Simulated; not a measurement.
# Dy3Pd3Tl3, PBE: a self-consistent calculation at fixed positions

Program: an electronic-structure code (development build), plane waves with its own PAW datasets. The cell is a known structure type with other elements put in, at an estimated volume. It was generated, and needn't be a real material.

## Input

Lengths are in Å, energies in eV and positions fractional. Keys for the starting density, mixing and convergence are left out.

```yaml
crystal:
  lattice:
    - [3.81816032, 6.61324435, 0.0]
    - [-3.81816032, 6.61324435, 0.0]
    - [0.0, 0.0, 3.71520623]
  atoms:
    - { symbol: Dy, position: [0.585, 0.415, 0.5], spin: 5.0 }
    - { symbol: Dy, position: [0.415, 0.0, 0.5], spin: -5.0 }
    - { symbol: Dy, position: [0.0, 0.585, 0.5], spin: 5.0 }
    - { symbol: Pd, position: [0.0, 0.0, 0.5], spin: -1.0 }
    - { symbol: Tl, position: [0.245, 0.755, 0.0] }
    - { symbol: Tl, position: [0.755, 0.0, 0.0] }
    - { symbol: Tl, position: [0.0, 0.245, 0.0] }
    - { symbol: Pd, position: [0.3333, 0.3334, 0.0], spin: 1.0 }
    - { symbol: Pd, position: [0.6667, 0.6666, 0.0], spin: -1.0 }
kpoints:
  mp_grid: { grid: [3, 3, 5], shift: [0.0, 0.0, 0.0] }
magnetization:
  spin_polarized: true
scf:
  occupations: { method: fermi_dirac }
hamiltonian:
  pseudopotentials: { kind: paw }
  xc: pbe
basis:
  ecutwfc: 420
```

## Result

- Free energy: -87071.9096 eV per cell, -9674.6566 eV per atom (its zero depends on the PAW datasets)
- Energy extrapolated to zero smearing: -87071.6248 eV per cell
- Valence electrons: 153
- k-points at the start of the run: 23 (the crystal's symmetry wasn't imposed)
- Spin: collinear
- Total spin moment of the cell: about 4.8 μB

Electrons near each atom are the smooth valence density's integral over a sphere (radii in Å: Dy 1.40, Pd 1.40, Tl 1.40). The spheres may overlap, only waves up to 11 Å⁻¹ are summed, and the values aren't ionic charges. The spin moments are the program's own, from other spheres that don't overlap.

| Atom | Electrons | Spin moment, μB |
|---|---|---|
| Dy 1 | 17.85 | 4.66 |
| Dy 2 | 17.85 | -4.66 |
| Dy 3 | 17.85 | 4.66 |
| Pd 4 | 17.66 | 0.01 |
| Tl 5 | 11.54 | 0.00 |
| Tl 6 | 11.54 | 0.00 |
| Tl 7 | 11.54 | 0.00 |
| Pd 8 | 17.39 | 0.00 |
| Pd 9 | 17.39 | 0.00 |

Long-wave Fourier components of the smooth valence density, as its integral over the cell times exp(-iG·r), in electrons:

| h k l | d, Å | Re | Im |
|---|---|---|---|
| 0 1 0 | 6.613 | -0.91 | 0.00 |
| 1 0 0 | 6.613 | -0.90 | 0.00 |
| 1 1 0 | 6.613 | -0.90 | 0.00 |
| 1 -1 0 | 3.818 | 14.8 | -10.9 |
| 1 2 0 | 3.818 | 14.8 | -10.9 |
| 2 1 0 | 3.818 | 14.8 | 10.9 |
| 0 0 1 | 3.715 | -4.33 | 0.00 |
| 0 2 0 | 3.307 | 18.8 | 0.00 |
| 2 0 0 | 3.307 | 18.8 | 0.00 |
| 2 2 0 | 3.307 | 18.8 | 0.00 |
| 0 1 1 | 3.239 | -7.31 | 0.00 |
| 0 1 -1 | 3.239 | -7.31 | 0.00 |
| 1 0 1 | 3.239 | -7.29 | 0.00 |
| 1 0 -1 | 3.239 | -7.29 | 0.00 |

This state isn't known to be the ground state. An open f shell has many self-consistent states, and a run often ends in a higher one.
